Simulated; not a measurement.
# Au4U2, PBE: a self-consistent calculation at fixed positions

Program: an electronic-structure code (development build), plane waves with its own PAW datasets. The cell matches entry 1510474 of the Crystallography Open Database, at 1.038 times its volume per atom.

## Input

Lengths are in Å, energies in eV and positions fractional. Keys for the starting density, mixing and convergence are left out.

```yaml
crystal:
  lattice:
    - [4.81570309, 0.0, 0.0]
    - [-2.40785155, 4.17052444, 0.0]
    - [0.0, 0.0, 6.29605589]
  atoms:
    - { symbol: Au, position: [0.3333, 0.6667, 0.225] }
    - { symbol: Au, position: [0.3333, 0.6667, 0.725] }
    - { symbol: Au, position: [0.6667, 0.3333, 0.275] }
    - { symbol: Au, position: [0.6667, 0.3333, 0.775] }
    - { symbol: U, position: [0.0, 0.0, 0.0] }
    - { symbol: U, position: [0.0, 0.0, 0.5] }
kpoints:
  mp_grid: { grid: [4, 4, 3], shift: [0.0, 0.0, 0.0] }
magnetization:
  spin_polarized: true
scf:
  occupations: { method: fermi_dirac }
hamiltonian:
  pseudopotentials: { kind: paw }
  xc: pbe
basis:
  ecutwfc: 420
```

## Result

- Free energy: -80780.1854 eV per cell, -13463.3642 eV per atom (its zero depends on the PAW datasets)
- Energy extrapolated to zero smearing: -80779.9889 eV per cell
- Valence electrons: 104
- k-points at the start of the run: 17
- Spin: collinear
- Total spin moment of the cell: about 5.5 μB

Electrons near each atom are the smooth valence density's integral over a sphere (radii in Å: Au 1.40, U 1.40). The spheres may overlap, only waves up to 11 Å⁻¹ are summed, and the values aren't ionic charges. The spin moments are the program's own, from other spheres that don't overlap.

| Atom | Electrons | Spin moment, μB |
|---|---|---|
| Au 1 | 17.93 | 0.00 |
| Au 2 | 17.93 | 0.00 |
| Au 3 | 17.93 | 0.00 |
| Au 4 | 17.93 | 0.00 |
| U 5 | 10.92 | 2.29 |
| U 6 | 10.92 | 2.29 |

Long-wave Fourier components of the smooth valence density, as the integral over the cell of the density times exp(-iG·r), in electrons:

| h k l | d, Å | Re | Im |
|---|---|---|---|
| 0 1 0 | 4.170 | -12.5 | 0.00 |
| 1 0 0 | 4.170 | -12.5 | 0.00 |
| 1 -1 0 | 4.170 | -12.6 | 0.00 |
| 0 0 2 | 3.148 | -34.8 | 0.00 |
| 0 1 2 | 2.513 | 36.5 | 0.00 |
| 0 1 -2 | 2.513 | 15.7 | 0.00 |
| 1 0 2 | 2.513 | 15.7 | 0.00 |
| 1 0 -2 | 2.513 | 36.5 | 0.00 |
| 1 -1 2 | 2.513 | 36.6 | 0.00 |
| 1 -1 -2 | 2.513 | 15.7 | 0.00 |
| 1 1 0 | 2.408 | 44.1 | 0.00 |
| 1 -2 0 | 2.408 | 44.1 | 0.00 |
| 2 -1 0 | 2.408 | 44.1 | 0.00 |
| 0 2 0 | 2.085 | -10.3 | 0.00 |

This state isn't known to be the ground state. An open f shell has many self-consistent states, and a run often ends in a higher one.
